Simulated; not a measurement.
# Ir2CaO6Ag3, r2SCAN: a self-consistent calculation at fixed positions

Program: an electronic-structure code (development build), plane waves with its own PAW datasets. The cell is a known structure type with other elements put in, then strained and with its atoms displaced. It was generated, and needn't be a real material.

## Input

Lengths are in Å, energies in eV and positions fractional. Keys for the starting density, mixing and convergence are left out.

```yaml
crystal:
  lattice:
    - [2.678802, 4.485197, 0.025949]
    - [2.683046, -4.487649, 0.020115]
    - [1.770691, -0.004819, -6.13063]
  atoms:
    - { symbol: Ir, position: [0.337775, 0.666862, 0.993935] }
    - { symbol: Ir, position: [0.678654, 0.340925, 0.999726] }
    - { symbol: Ca, position: [0.989765, 0.999711, 0.997782] }
    - { symbol: O, position: [0.411076, 0.4075, 0.804258] }
    - { symbol: O, position: [0.590376, 0.591452, 0.188915] }
    - { symbol: O, position: [0.729123, 0.065977, 0.835655] }
    - { symbol: O, position: [0.936531, 0.273574, 0.158525] }
    - { symbol: O, position: [0.261117, 0.928979, 0.167379] }
    - { symbol: O, position: [0.064822, 0.722942, 0.832762] }
    - { symbol: Ag, position: [0.821555, 0.162728, 0.486414] }
    - { symbol: Ag, position: [0.157572, 0.820387, 0.496749] }
    - { symbol: Ag, position: [0.505809, 0.509242, 0.501638] }
kpoints:
  mp_grid: { grid: [4, 4, 3], shift: [0.5, 0.5, 0.5] }
magnetization:
  spin_polarized: false
scf:
  occupations: { method: gaussian, width: 0.0196 }
  lower_state_search: "off"
hamiltonian:
  pseudopotentials: { kind: paw }
  xc: r2scan
basis:
  ecutwfc: 500
```

## Result

- Free energy: -51935.6220 eV per cell, -4327.9685 eV per atom (its zero depends on the PAW datasets)
- Energy extrapolated to zero smearing: -51935.6210 eV per cell
- Valence electrons: 137
- k-points at the start of the run: 24
- Spin: not polarised

Electrons near each atom are the smooth valence density's integral over a sphere (radii in Å: Ir 1.40, Ca 1.40, O 0.95, Ag 1.40). The spheres may overlap, only waves up to 11 Å⁻¹ are summed, and the values aren't ionic charges.

| Atom | Electrons |
|---|---|
| Ir 1 | 16.37 |
| Ir 2 | 16.43 |
| Ca 3 | 9.76 |
| O 4 | 5.82 |
| O 5 | 5.81 |
| O 6 | 5.81 |
| O 7 | 5.86 |
| O 8 | 5.77 |
| O 9 | 5.81 |
| Ag 10 | 18.16 |
| Ag 11 | 18.21 |
| Ag 12 | 18.61 |

Long-wave Fourier components of the smooth valence density, as its integral over the cell times exp(-iG·r), in electrons:

| h k l | d, Å | Re | Im |
|---|---|---|---|
| 0 0 1 | 6.146 | 2.30 | -0.73 |
| 1 -1 0 | 4.486 | -6.92 | 0.86 |
| 0 1 0 | 4.477 | -7.69 | 2.15 |
| 1 0 0 | 4.475 | -5.50 | 2.65 |
| 0 1 1 | 4.104 | -5.06 | -2.71 |
| 1 0 1 | 4.100 | -2.17 | -1.41 |
| 1 -1 -1 | 3.626 | -5.97 | 0.25 |
| 1 -1 1 | 3.621 | -5.39 | 1.50 |
| 1 0 -1 | 3.273 | -3.44 | 0.97 |
| 0 1 -1 | 3.272 | -2.64 | -0.20 |
| 0 0 2 | 3.073 | 49.1 | 2.98 |
| 0 1 2 | 2.866 | -3.25 | 2.98 |
| 1 0 2 | 2.863 | -3.72 | 3.34 |
| 1 1 1 | 2.649 | -28.2 | -3.77 |

This state isn't known to be the ground state.
